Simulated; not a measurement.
# F4Ni2, r2SCAN +U: a self-consistent calculation at fixed positions

Program: an electronic-structure code (development build), plane waves with its own PAW datasets. The cell matches entry 2100984 of the Crystallography Open Database, at 0.992 times its volume per atom.

## Input

Lengths are in Å, energies in eV and positions fractional. Keys for the starting density, mixing and convergence are left out.

```yaml
crystal:
  lattice:
    - [4.63642777, 0.0, 0.0]
    - [0.0, 4.63642777, 0.0]
    - [0.0, 0.0, 3.07479809]
  atoms:
    - { symbol: F, position: [0.30369, 0.30369, 0.0] }
    - { symbol: F, position: [0.19631, 0.80369, 0.5] }
    - { symbol: F, position: [0.69631, 0.69631, 0.0] }
    - { symbol: F, position: [0.80369, 0.19631, 0.5] }
    - { symbol: Ni, position: [0.0, 0.0, 0.0], spin: 1.4 }
    - { symbol: Ni, position: [0.5, 0.5, 0.5], spin: 1.4 }
  symmetry: { detect: false, time_reversal: true }
kpoints:
  mp_grid: { grid: [4, 4, 6], shift: [0.5, 0.5, 0.0] }
magnetization:
  spin_polarized: true
scf:
  occupations: { method: gaussian, width: 0.1271 }
hamiltonian:
  pseudopotentials: { kind: paw }
  xc: r2scan
  hubbard:
    projectors: all-electron-ortho-atomic
    sites: [{ species: Ni, l: d, u_eff: 6.73 }]
total_charge: -1
basis:
  ecutwfc: 500
```

## Result

- Free energy: -14919.5045 eV per cell, -2486.5841 eV per atom (its zero depends on the PAW datasets)
- Energy extrapolated to zero smearing: -14919.5045 eV per cell
- Valence electrons: 65
- k-points at the start of the run: 48
- Spin: collinear
- Total spin moment of the cell: about 3.0 μB

Electrons near each atom are the smooth valence density's integral over a sphere (radii in Å: F 0.96, Ni 1.38). The spheres may overlap, only waves up to 11 Å⁻¹ are summed, and the values aren't ionic charges. The spin moments are the program's own, from other spheres that don't overlap.

| Atom | Electrons | Spin moment, μB |
|---|---|---|
| F 1 | 6.82 | 0.04 |
| F 2 | 6.82 | 0.05 |
| F 3 | 6.82 | 0.04 |
| F 4 | 6.82 | 0.05 |
| Ni 5 | 17.72 | 1.75 |
| Ni 6 | 18.13 | 0.94 |

Long-wave Fourier components of the smooth valence density, as its integral over the cell times exp(-iG·r), in electrons:

| h k l | d, Å | Re | Im |
|---|---|---|---|
| 0 1 0 | 4.636 | -0.33 | 0.00 |
| 1 0 0 | 4.636 | -0.33 | 0.00 |
| 1 1 0 | 3.278 | 30.6 | 0.00 |
| 1 -1 0 | 3.278 | 30.7 | 0.00 |
| 0 0 1 | 3.075 | -0.39 | 0.00 |
| 0 1 1 | 2.562 | 18.5 | 0.00 |
| 0 1 -1 | 2.562 | 18.5 | 0.00 |
| 1 0 1 | 2.562 | 18.5 | 0.00 |
| 1 0 -1 | 2.562 | 18.5 | 0.00 |
| 0 2 0 | 2.318 | 9.19 | 0.00 |
| 2 0 0 | 2.318 | 9.19 | 0.00 |
| 1 1 1 | 2.243 | -16.3 | 0.00 |
| 1 1 -1 | 2.243 | -16.4 | 0.00 |
| 1 -1 1 | 2.243 | 15.8 | 0.00 |

This state isn't known to be the ground state.
